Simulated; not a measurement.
# Be2Pd2, HSE06: a self-consistent calculation at fixed positions

Program: an electronic-structure code (development build), plane waves with its own PAW datasets. The cell is a known structure type with other elements put in, at an estimated volume. It was generated, and needn't be a real material.

## Input

Lengths are in Å, energies in eV and positions fractional. Keys for the starting density, mixing and convergence are left out.

```yaml
crystal:
  lattice:
    - [3.851961, 0.0, 0.0]
    - [0.0, 3.851961, 0.0]
    - [0.0, 0.0, 3.143576]
  atoms:
    - { symbol: Be, position: [0.0, 0.5, 0.5] }
    - { symbol: Be, position: [0.5, 0.0, 0.5] }
    - { symbol: Pd, position: [0.0, 0.0, 0.0] }
    - { symbol: Pd, position: [0.5, 0.5, 0.0] }
kpoints:
  mp_grid: { grid: [3, 3, 4], shift: [0, 0, 0] }
magnetization:
  spin_polarized: false
scf:
  occupations: { method: fermi_dirac, width: 0.017 }
hamiltonian:
  pseudopotentials: { kind: paw }
  xc: hse06
basis:
  ecutwfc: 420
```

## Result

The hybrid ran on the mesh above. Its free energy and density were then corrected to a 5×5×6 mesh, by adding the change that a PBE run showed between the two meshes.

- Free energy: -14138.8773 eV per cell, -3534.7193 eV per atom (its zero depends on the PAW datasets)
- Valence electrons: 40
- k-points at the start of the run: 9
- Spin: not polarised

Electrons near each atom are the smooth valence density's integral over a sphere (radii in Å: Be 1.31, Pd 1.40). The spheres may overlap, only waves up to 11 Å⁻¹ are summed, and the values aren't ionic charges.

| Atom | Electrons |
|---|---|
| Be 1 | 1.99 |
| Be 2 | 1.99 |
| Pd 3 | 17.57 |
| Pd 4 | 17.57 |

Long-wave Fourier components of the smooth valence density, as its integral over the cell times exp(-iG·r), in electrons:

| h k l | d, Å | Re | Im |
|---|---|---|---|
| 0 0 1 | 3.144 | 23.0 | 0.00 |
| 1 1 0 | 2.724 | 20.7 | 0.00 |
| 1 -1 0 | 2.724 | 20.7 | 0.00 |
| 1 1 1 | 2.058 | 15.5 | 0.00 |
| 1 1 -1 | 2.058 | 15.5 | 0.00 |
| 1 -1 1 | 2.058 | 15.5 | 0.00 |
| 1 -1 -1 | 2.058 | 15.5 | 0.00 |
| 0 2 0 | 1.926 | 13.9 | 0.00 |
| 2 0 0 | 1.926 | 13.9 | 0.00 |
| 0 2 1 | 1.642 | 10.5 | 0.00 |
| 0 2 -1 | 1.642 | 10.5 | 0.00 |
| 2 0 1 | 1.642 | 10.5 | 0.00 |
| 2 0 -1 | 1.642 | 10.5 | 0.00 |
| 0 0 2 | 1.572 | 9.26 | 0.00 |

This state isn't known to be the ground state.
